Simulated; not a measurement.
# BrFe2Sb2, B3LYP: a self-consistent calculation at fixed positions

Program: an electronic-structure code (development build), plane waves with its own PAW datasets. The cell is a known structure type with other elements put in, at an estimated volume. It was generated, and needn't be a real material.

## Input

Lengths are in Å, energies in eV and positions fractional. Keys for the starting density, mixing and convergence are left out.

```yaml
crystal:
  lattice:
    - [0.0, 3.907396, 0.0]
    - [3.907396, 0.0, 0.0]
    - [1.953698, 1.953698, -7.11632]
  atoms:
    - { symbol: Br, position: [0.0, 0.0, 0.0] }
    - { symbol: Fe, position: [0.75, 0.25, 0.5] }
    - { symbol: Fe, position: [0.25, 0.75, 0.5] }
    - { symbol: Sb, position: [0.37, 0.37, 0.26] }
    - { symbol: Sb, position: [0.63, 0.63, 0.74] }
kpoints:
  mp_grid: { grid: [3, 3, 2], shift: [0, 0, 0] }
magnetization:
  spin_polarized: false
scf:
  occupations: { method: fermi_dirac }
hamiltonian:
  pseudopotentials: { kind: paw }
  xc: b3lyp
basis:
  ecutwfc: 420
```

## Result

The hybrid ran on the mesh above. Its free energy and density were then corrected to a 5×5×3 mesh, by adding the change that a BLYP run showed between the two meshes.

- Free energy: -24759.5264 eV per cell, -4951.9053 eV per atom (its zero depends on the PAW datasets)
- Valence electrons: 69
- k-points at the start of the run: 8
- Spin: not polarised

Electrons near each atom are the smooth valence density's integral over a sphere (radii in Å: Br 1.40, Fe 1.40, Sb 1.40). The spheres may overlap, only waves up to 11 Å⁻¹ are summed, and the values aren't ionic charges.

| Atom | Electrons |
|---|---|
| Br 1 | 6.10 |
| Fe 2 | 15.71 |
| Fe 3 | 15.71 |
| Sb 4 | 13.13 |
| Sb 5 | 13.13 |

Long-wave Fourier components of the smooth valence density, as its integral over the cell times exp(-iG·r), in electrons:

| h k l | d, Å | Re | Im |
|---|---|---|---|
| 0 0 1 | 7.116 | -25.5 | 0.00 |
| 0 1 0 | 3.768 | -10.2 | 0.00 |
| 0 1 1 | 3.768 | -10.2 | 0.00 |
| 1 0 0 | 3.768 | -10.2 | 0.00 |
| 1 0 1 | 3.768 | -10.2 | 0.00 |
| 0 0 2 | 3.558 | 8.90 | 0.00 |
| 0 1 2 | 3.016 | 16.7 | 0.00 |
| 0 1 -1 | 3.016 | 16.6 | 0.00 |
| 1 0 2 | 3.016 | 16.7 | 0.00 |
| 1 0 -1 | 3.016 | 16.6 | 0.00 |
| 1 1 1 | 2.763 | -2.80 | 0.00 |
| 1 -1 0 | 2.763 | -2.83 | 0.00 |
| 1 1 0 | 2.576 | 22.0 | 0.00 |
| 1 1 2 | 2.576 | 21.8 | 0.00 |

This state isn't known to be the ground state.
